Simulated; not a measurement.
# Pb2H2, a composed functional: a self-consistent calculation at fixed positions

Program: an electronic-structure code (development build), plane waves with its own PAW datasets. The cell is a known structure type with other elements put in, then strained and with its atoms displaced. It was generated, and needn't be a real material.

## Input

Lengths are in Å, energies in eV and positions fractional. Keys for the starting density, mixing and convergence are left out.

```yaml
crystal:
  lattice:
    - [4.674511, 0.014426, -0.111579]
    - [-2.324763, 3.838016, 0.244997]
    - [-0.157317, 0.308036, 6.648431]
  atoms:
    - { symbol: Pb, position: [0.329496, 0.700384, 0.080096] }
    - { symbol: Pb, position: [0.692788, 0.330341, 0.926013] }
    - { symbol: H, position: [0.313963, 0.675053, 0.341647] }
    - { symbol: H, position: [0.659874, 0.327879, 0.670598] }
kpoints:
  mp_grid: { grid: [5, 5, 3], shift: [0.0, 0.0, 0.0] }
magnetization:
  spin_polarized: false
scf:
  occupations: { method: gaussian, width: 0.0311 }
  lower_state_search: "off"
hamiltonian:
  pseudopotentials: { kind: paw }
  xc:
    exchange: { pbe: { weight: 1.0, kappa: 1.225, mu: 0.107 } }
    correlation: pbesol
basis:
  ecutwfc: 420
```

## Result

- Free energy: -23483.8443 eV per cell, -5870.9611 eV per atom (its zero depends on the PAW datasets)
- Energy extrapolated to zero smearing: -23483.8443 eV per cell
- Valence electrons: 30
- k-points at the start of the run: 38
- Spin: not polarised

Electrons near each atom are the smooth valence density's integral over a sphere (radii in Å: Pb 1.40, H 0.66). The spheres may overlap, only waves up to 11 Å⁻¹ are summed, and the values aren't ionic charges.

| Atom | Electrons |
|---|---|
| Pb 1 | 12.33 |
| Pb 2 | 12.35 |
| H 3 | 0.63 |
| H 4 | 0.65 |

Long-wave Fourier components of the smooth valence density, as its integral over the cell times exp(-iG·r), in electrons:

| h k l | d, Å | Re | Im |
|---|---|---|---|
| 0 0 1 | 6.620 | 20.4 | -0.38 |
| 1 0 0 | 4.006 | -8.74 | 0.49 |
| 1 -1 0 | 3.971 | -13.6 | -0.43 |
| 0 1 0 | 3.832 | -8.12 | 0.72 |
| 1 -1 -1 | 3.550 | -17.0 | -0.83 |
| 0 1 1 | 3.463 | 2.69 | -0.21 |
| 1 0 1 | 3.440 | -14.2 | 1.16 |
| 1 0 -1 | 3.414 | 2.31 | 0.13 |
| 0 0 2 | 3.310 | 8.81 | -0.31 |
| 1 -1 1 | 3.277 | -2.63 | 0.05 |
| 0 1 -1 | 3.187 | -13.1 | 0.93 |
| 1 -1 -2 | 2.664 | -11.7 | -0.63 |
| 0 1 2 | 2.632 | 6.06 | -0.85 |
| 1 0 2 | 2.562 | -10.9 | 1.34 |

This state isn't known to be the ground state.
